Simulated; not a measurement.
# Cs2Fe4S6, PBE: a self-consistent calculation at fixed positions

Program: an electronic-structure code (development build), plane waves with its own PAW datasets. The cell is strained, with displaced atoms. It was generated, and needn't be a real material.

## Input

Lengths are in Å, energies in eV and positions fractional. Keys for the starting density, mixing and convergence are left out.

```yaml
crystal:
  lattice:
    - [5.005027, 5.980205, 0.011297]
    - [4.790245, -5.803684, 0.104107]
    - [-0.066459, 0.043927, -5.605281]
  atoms:
    - { symbol: Cs, position: [0.643603, 0.331887, 0.752552] }
    - { symbol: Cs, position: [0.343409, 0.682262, 0.237792] }
    - { symbol: Fe, position: [0.859786, 0.86271, 0.019897] }
    - { symbol: Fe, position: [0.155953, 0.159041, 0.531707] }
    - { symbol: Fe, position: [0.145644, 0.14928, 0.995586] }
    - { symbol: Fe, position: [0.854608, 0.842496, 0.487005] }
    - { symbol: S, position: [0.08033, 0.869738, 0.732138] }
    - { symbol: S, position: [0.850838, 0.085075, 0.256143] }
    - { symbol: S, position: [0.616374, 0.827748, 0.780058] }
    - { symbol: S, position: [0.397449, 0.17567, 0.252217] }
    - { symbol: S, position: [0.871251, 0.626853, 0.282425] }
    - { symbol: S, position: [0.164877, 0.382077, 0.738248] }
kpoints:
  mp_grid: { grid: [3, 3, 3], shift: [0.0, 0.5, 0.5] }
magnetization:
  spin_polarized: false
scf:
  occupations: { method: fermi_dirac }
  lower_state_search: "off"
hamiltonian:
  pseudopotentials: { kind: paw }
  xc: pbe
basis:
  ecutwfc: 420
```

## Result

- Free energy: -34680.3592 eV per cell, -2890.0299 eV per atom (its zero depends on the PAW datasets)
- Energy extrapolated to zero smearing: -34680.1386 eV per cell
- Valence electrons: 118
- k-points at the start of the run: 14
- Spin: not polarised

Electrons near each atom are the smooth valence density's integral over a sphere (radii in Å: Cs 1.40, Fe 1.40, S 1.32). The spheres may overlap, only waves up to 11 Å⁻¹ are summed, and the values aren't ionic charges.

| Atom | Electrons |
|---|---|
| Cs 1 | 6.68 |
| Cs 2 | 6.69 |
| Fe 3 | 15.92 |
| Fe 4 | 15.77 |
| Fe 5 | 15.45 |
| Fe 6 | 16.18 |
| S 7 | 5.36 |
| S 8 | 5.36 |
| S 9 | 5.21 |
| S 10 | 5.18 |
| S 11 | 5.48 |
| S 12 | 5.47 |

Long-wave Fourier components of the smooth valence density, as its integral over the cell times exp(-iG·r), in electrons:

| h k l | d, Å | Re | Im |
|---|---|---|---|
| 1 0 0 | 7.667 | 33.5 | 0.07 |
| 0 1 0 | 7.396 | 33.8 | 0.81 |
| 1 -1 0 | 5.888 | 56.7 | -0.78 |
| 0 0 1 | 5.604 | -0.39 | 0.27 |
| 1 1 0 | 4.894 | -13.8 | 5.43 |
| 1 0 -1 | 4.542 | -3.65 | -0.30 |
| 0 1 -1 | 4.529 | -4.76 | 0.93 |
| 1 0 1 | 4.506 | 1.85 | 0.34 |
| 0 1 1 | 4.407 | 9.96 | -1.76 |
| 1 -1 1 | 4.093 | 0.74 | 5.50 |
| 1 -1 -1 | 4.027 | -0.76 | 0.65 |
| 2 0 0 | 3.833 | -16.2 | 1.23 |
| 1 1 -1 | 3.731 | -2.29 | -0.46 |
| 0 2 0 | 3.698 | -23.4 | 1.49 |

This state isn't known to be the ground state.
